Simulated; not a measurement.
# Cd4Ba8, r2SCAN: a self-consistent calculation at fixed positions

Program: an electronic-structure code (development build), plane waves with its own PAW datasets. The cell is a slab in vacuum. It was generated, and needn't be a real material.

## Input

Lengths are in Å, energies in eV and positions fractional. Keys for the starting density, mixing and convergence are left out.

```yaml
crystal:
  lattice:
    - [10.296452, 0.0, 0.0]
    - [0.949941, 3.998049, 0.0]
    - [0.0, 0.0, 22.594677]
  atoms:
    - { symbol: Cd, position: [0.131721, 0.939155, 0.078259] }
    - { symbol: Cd, position: [0.430298, 0.762478, 0.21059] }
    - { symbol: Cd, position: [0.698936, 0.69325, 0.367792] }
    - { symbol: Cd, position: [0.964688, 0.52975, 0.503204] }
    - { symbol: Ba, position: [0.449586, 0.309081, 0.096411] }
    - { symbol: Ba, position: [0.682927, 0.134087, 0.231974] }
    - { symbol: Ba, position: [0.968328, 0.983044, 0.384927] }
    - { symbol: Ba, position: [0.23522, 0.851079, 0.522642] }
    - { symbol: Ba, position: [0.84346, 0.621491, 0.059348] }
    - { symbol: Ba, position: [0.127299, 0.441525, 0.207475] }
    - { symbol: Ba, position: [0.399294, 0.242684, 0.347079] }
    - { symbol: Ba, position: [0.67075, 0.14845, 0.484158] }
kpoints:
  mp_grid: { grid: [2, 5, 1], shift: [0.0, 0.0, 0.0] }
magnetization:
  spin_polarized: false
scf:
  occupations: { method: fermi_dirac }
  lower_state_search: "off"
hamiltonian:
  pseudopotentials: { kind: paw }
  xc: r2scan
basis:
  ecutwfc: 500
```

## Result

- Free energy: -80788.6292 eV per cell, -6732.3858 eV per atom (its zero depends on the PAW datasets)
- Energy extrapolated to zero smearing: -80788.4184 eV per cell
- Valence electrons: 160
- k-points at the start of the run: 6
- Spin: not polarised

Electrons near each atom are the smooth valence density's integral over a sphere (radii in Å: Cd 1.40, Ba 1.40). The spheres may overlap, only waves up to 11 Å⁻¹ are summed, and the values aren't ionic charges.

| Atom | Electrons |
|---|---|
| Cd 1 | 18.69 |
| Cd 2 | 18.82 |
| Cd 3 | 18.80 |
| Cd 4 | 18.76 |
| Ba 5 | 7.37 |
| Ba 6 | 7.37 |
| Ba 7 | 7.38 |
| Ba 8 | 7.34 |
| Ba 9 | 7.33 |
| Ba 10 | 7.34 |
| Ba 11 | 7.34 |
| Ba 12 | 7.37 |

Long-wave Fourier components of the smooth valence density, as its integral over the cell times exp(-iG·r), in electrons:

| h k l | d, Å | Re | Im |
|---|---|---|---|
| 0 0 1 | 22.595 | -22.4 | -85.2 |
| 0 0 2 | 11.297 | 20.1 | -11.3 |
| 1 0 0 | 10.018 | 5.49 | 2.01 |
| 1 0 1 | 9.158 | -6.96 | -7.75 |
| 1 0 -1 | 9.158 | -8.28 | -41.4 |
| 0 0 3 | 7.532 | -24.5 | -24.9 |
| 1 0 2 | 7.495 | 7.42 | -1.65 |
| 1 0 -2 | 7.495 | 72.3 | 11.0 |
| 1 0 3 | 6.020 | 0.21 | -3.50 |
| 1 0 -3 | 6.020 | -16.1 | 34.4 |
| 0 0 4 | 5.649 | 8.16 | -12.2 |
| 2 0 0 | 5.009 | 7.81 | -6.37 |
| 1 0 4 | 4.920 | 4.04 | -22.8 |
| 1 0 -4 | 4.920 | 14.2 | 12.4 |

This state isn't known to be the ground state.
